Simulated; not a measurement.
# V2O6Y2, LDA: a self-consistent calculation at fixed positions

Program: an electronic-structure code (development build), plane waves with its own PAW datasets. The cell is a known structure type with other elements put in, at an estimated volume. It was generated, and needn't be a real material.

## Input

Lengths are in Å, energies in eV and positions fractional. Keys for the starting density, mixing and convergence are left out.

```yaml
crystal:
  lattice:
    - [0.0, 3.99047779, 3.99047779]
    - [3.99047779, 0.0, 3.99047779]
    - [3.99047779, 3.99047779, 0.0]
  atoms:
    - { symbol: V, position: [0.0, 0.0, 0.0], spin: 2.0 }
    - { symbol: V, position: [0.5, 0.5, 0.5], spin: 2.0 }
    - { symbol: O, position: [0.75, 0.25, 0.25] }
    - { symbol: O, position: [0.25, 0.75, 0.75] }
    - { symbol: O, position: [0.25, 0.75, 0.25] }
    - { symbol: O, position: [0.75, 0.25, 0.75] }
    - { symbol: O, position: [0.25, 0.25, 0.75] }
    - { symbol: O, position: [0.75, 0.75, 0.25] }
    - { symbol: "Y", position: [0.25, 0.25, 0.25] }
    - { symbol: "Y", position: [0.75, 0.75, 0.75] }
kpoints:
  mp_grid: { grid: [4, 4, 4], shift: [0.0, 0.0, 0.0] }
magnetization:
  spin_polarized: true
scf:
  occupations: { method: fermi_dirac }
hamiltonian:
  pseudopotentials: { kind: paw }
  xc: lda
basis:
  ecutwfc: 420
```

## Result

- Free energy: -16554.5438 eV per cell, -1655.4544 eV per atom (its zero depends on the PAW datasets)
- Energy extrapolated to zero smearing: -16554.4377 eV per cell
- Valence electrons: 84
- k-points at the start of the run: 36 (the crystal's symmetry wasn't imposed)
- Spin: collinear
- Total spin moment of the cell: about 0.0 μB

Electrons near each atom are the smooth valence density's integral over a sphere (radii in Å: V 1.40, O 0.95, Y 1.40). The spheres may overlap, only waves up to 11 Å⁻¹ are summed, and the values aren't ionic charges. The spin moments are the program's own, from other spheres that don't overlap.

| Atom | Electrons | Spin moment, μB |
|---|---|---|
| V 1 | 13.00 | -1.06 |
| V 2 | 13.00 | 1.07 |
| O 3 | 5.63 | 0.00 |
| O 4 | 5.63 | 0.00 |
| O 5 | 5.63 | 0.00 |
| O 6 | 5.63 | 0.00 |
| O 7 | 5.63 | 0.00 |
| O 8 | 5.63 | 0.00 |
| Y 9 | 8.54 | 0.00 |
| Y 10 | 8.54 | 0.00 |

Long-wave Fourier components of the smooth valence density, as the integral over the cell of the density times exp(-iG·r), in electrons:

| h k l | d, Å | Re | Im |
|---|---|---|---|
| 1 1 0 | 3.990 | 16.4 | 0.00 |
| 0 1 1 | 3.990 | 16.4 | 0.00 |
| 1 0 1 | 3.990 | 16.4 | 0.00 |
| 1 -1 0 | 2.822 | 16.8 | 0.00 |
| 0 1 -1 | 2.822 | 16.8 | 0.00 |
| 1 0 -1 | 2.822 | 16.8 | 0.00 |
| 1 2 1 | 2.822 | 16.8 | 0.00 |
| 2 1 1 | 2.822 | 16.8 | 0.00 |
| 1 1 2 | 2.822 | 16.8 | 0.00 |
| 0 2 0 | 2.304 | -15.4 | 0.00 |
| 2 0 0 | 2.304 | -15.4 | 0.00 |
| 0 0 2 | 2.304 | -15.4 | 0.00 |
| 2 2 2 | 2.304 | -15.4 | 0.00 |
| 2 2 0 | 1.995 | 34.8 | 0.00 |

This state isn't known to be the ground state.
